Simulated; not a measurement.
# Be4C2, r2SCAN: a self-consistent calculation at fixed positions

Program: an electronic-structure code (development build), plane waves with its own PAW datasets. The cell is a known structure type with other elements put in, at an estimated volume, with no exact symmetry. It was generated, and needn't be a real material.

## Input

Lengths are in Å, energies in eV and positions fractional. Keys for the starting density, mixing and convergence are left out.

```yaml
crystal:
  lattice:
    - [-4.31460689, 2.07639626, 2.07910373]
    - [2.17353442, 0.00977583, 2.10178984]
    - [2.19938569, 2.17663518, -0.01607445]
  atoms:
    - { symbol: Be, position: [0.133562, 0.401299, 0.373968] }
    - { symbol: Be, position: [0.622244, 0.896827, 0.852509] }
    - { symbol: Be, position: [0.374382, 0.124047, 0.106799] }
    - { symbol: Be, position: [0.862452, 0.61318, 0.650076] }
    - { symbol: C, position: [0.997538, 0.011365, 0.990637] }
    - { symbol: C, position: [0.511165, 0.532413, 0.486669] }
kpoints:
  mp_grid: { grid: [4, 7, 7], shift: [0.5, 0.0, 0.0] }
magnetization:
  spin_polarized: false
scf:
  occupations: { method: fermi_dirac }
  lower_state_search: "off"
hamiltonian:
  pseudopotentials: { kind: paw }
  xc: r2scan
basis:
  ecutwfc: 500
```

## Result

- Free energy: -878.1029 eV per cell, -146.3505 eV per atom (its zero depends on the PAW datasets)
- Energy extrapolated to zero smearing: -878.1029 eV per cell
- Valence electrons: 16
- k-points at the start of the run: 98
- Spin: not polarised

Electrons near each atom are the smooth valence density's integral over a sphere (radii in Å: Be 1.31, C 1.06). The spheres may overlap, only waves up to 11 Å⁻¹ are summed, and the values aren't ionic charges.

| Atom | Electrons |
|---|---|
| Be 1 | 3.21 |
| Be 2 | 3.40 |
| Be 3 | 3.26 |
| Be 4 | 3.42 |
| C 5 | 4.24 |
| C 6 | 4.31 |

Long-wave Fourier components of the smooth valence density, as the integral over the cell of the density times exp(-iG·r), in electrons:

| h k l | d, Å | Re | Im |
|---|---|---|---|
| 1 0 0 | 4.870 | -0.10 | 0.30 |
| 1 -1 -1 | 2.624 | -0.06 | -0.18 |
| 0 0 1 | 2.618 | 0.03 | 0.09 |
| 0 1 0 | 2.552 | 0.01 | 0.28 |
| 1 0 -1 | 2.504 | 4.21 | -0.41 |
| 0 1 1 | 2.478 | 4.09 | -0.27 |
| 1 -1 0 | 2.465 | 3.86 | 0.44 |
| 2 0 0 | 2.435 | 3.77 | -0.23 |
| 2 -1 -1 | 2.171 | 2.38 | -0.02 |
| 1 0 1 | 2.148 | 2.34 | 0.11 |
| 1 1 0 | 2.100 | 2.22 | -0.48 |
| 2 0 -1 | 1.971 | 0.05 | 0.29 |
| 2 -1 0 | 1.961 | -0.02 | 0.04 |
| 1 1 1 | 1.944 | -0.01 | 0.22 |

This state isn't known to be the ground state.
